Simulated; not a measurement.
# O6Sr2CuTe, a composed functional: a self-consistent calculation at fixed positions

Program: an electronic-structure code (development build), plane waves with its own PAW datasets. The cell matches entry 1521260 of the Crystallography Open Database, at 1.023 times its volume per atom.

## Input

Lengths are in Å, energies in eV and positions fractional. Keys for the starting density, mixing and convergence are left out.

```yaml
crystal:
  lattice:
    - [-2.73634546, 2.73634546, 4.26585313]
    - [2.73634546, -2.73634546, 4.26585313]
    - [2.73634546, 2.73634546, -4.26585313]
  atoms:
    - { symbol: O, position: [0.206, 0.297, 0.503] }
    - { symbol: O, position: [0.297, 0.794, 0.091] }
    - { symbol: O, position: [0.794, 0.703, 0.497] }
    - { symbol: O, position: [0.703, 0.206, 0.909] }
    - { symbol: O, position: [0.28, 0.28, 0.0] }
    - { symbol: O, position: [0.72, 0.72, 0.0] }
    - { symbol: Sr, position: [0.75, 0.25, 0.5] }
    - { symbol: Sr, position: [0.25, 0.75, 0.5] }
    - { symbol: Cu, position: [0.0, 0.0, 0.0] }
    - { symbol: Te, position: [0.5, 0.5, 0.0] }
kpoints:
  mp_grid: { grid: [4, 4, 5], shift: [0.5, 0.5, 0.5] }
magnetization:
  spin_polarized: false
scf:
  occupations: { method: fermi_dirac }
  lower_state_search: "off"
hamiltonian:
  pseudopotentials: { kind: paw }
  xc: { exchange: r2scan, correlation: pbesol }
basis:
  ecutwfc: 500
```

## Result

- Free energy: -24188.4780 eV per cell, -2418.8478 eV per atom (its zero depends on the PAW datasets)
- Energy extrapolated to zero smearing: -24188.4276 eV per cell
- Valence electrons: 91
- k-points at the start of the run: 40
- Spin: not polarised

Electrons near each atom are the smooth valence density's integral over a sphere (radii in Å: O 0.95, Sr 1.40, Cu 1.40, Te 1.40). The spheres may overlap, only waves up to 11 Å⁻¹ are summed, and the values aren't ionic charges.

| Atom | Electrons |
|---|---|
| O 1 | 5.79 |
| O 2 | 5.79 |
| O 3 | 5.79 |
| O 4 | 5.79 |
| O 5 | 5.81 |
| O 6 | 5.81 |
| Sr 7 | 8.03 |
| Sr 8 | 8.03 |
| Cu 9 | 18.81 |
| Te 10 | 15.36 |

Long-wave Fourier components of the smooth valence density, as its integral over the cell times exp(-iG·r), in electrons:

| h k l | d, Å | Re | Im |
|---|---|---|---|
| 0 1 0 | 4.606 | 2.37 | 0.00 |
| 0 1 -1 | 4.606 | 2.37 | 0.00 |
| 1 0 0 | 4.606 | 2.37 | 0.00 |
| 1 0 -1 | 4.606 | 2.37 | 0.00 |
| 1 1 -1 | 4.266 | 26.3 | 0.00 |
| 0 0 1 | 3.870 | 23.4 | 0.00 |
| 1 -1 0 | 3.870 | 23.4 | 0.00 |
| 0 2 -1 | 2.866 | 22.0 | 0.00 |
| 1 1 0 | 2.866 | 22.0 | 0.00 |
| 1 1 -2 | 2.866 | 22.0 | 0.00 |
| 2 0 -1 | 2.866 | 22.0 | 0.00 |
| 1 -1 1 | 2.736 | 24.8 | 0.00 |
| 1 -1 -1 | 2.736 | 24.8 | 0.00 |
| 2 1 -2 | 2.523 | 9.61 | 0.00 |

This state isn't known to be the ground state.
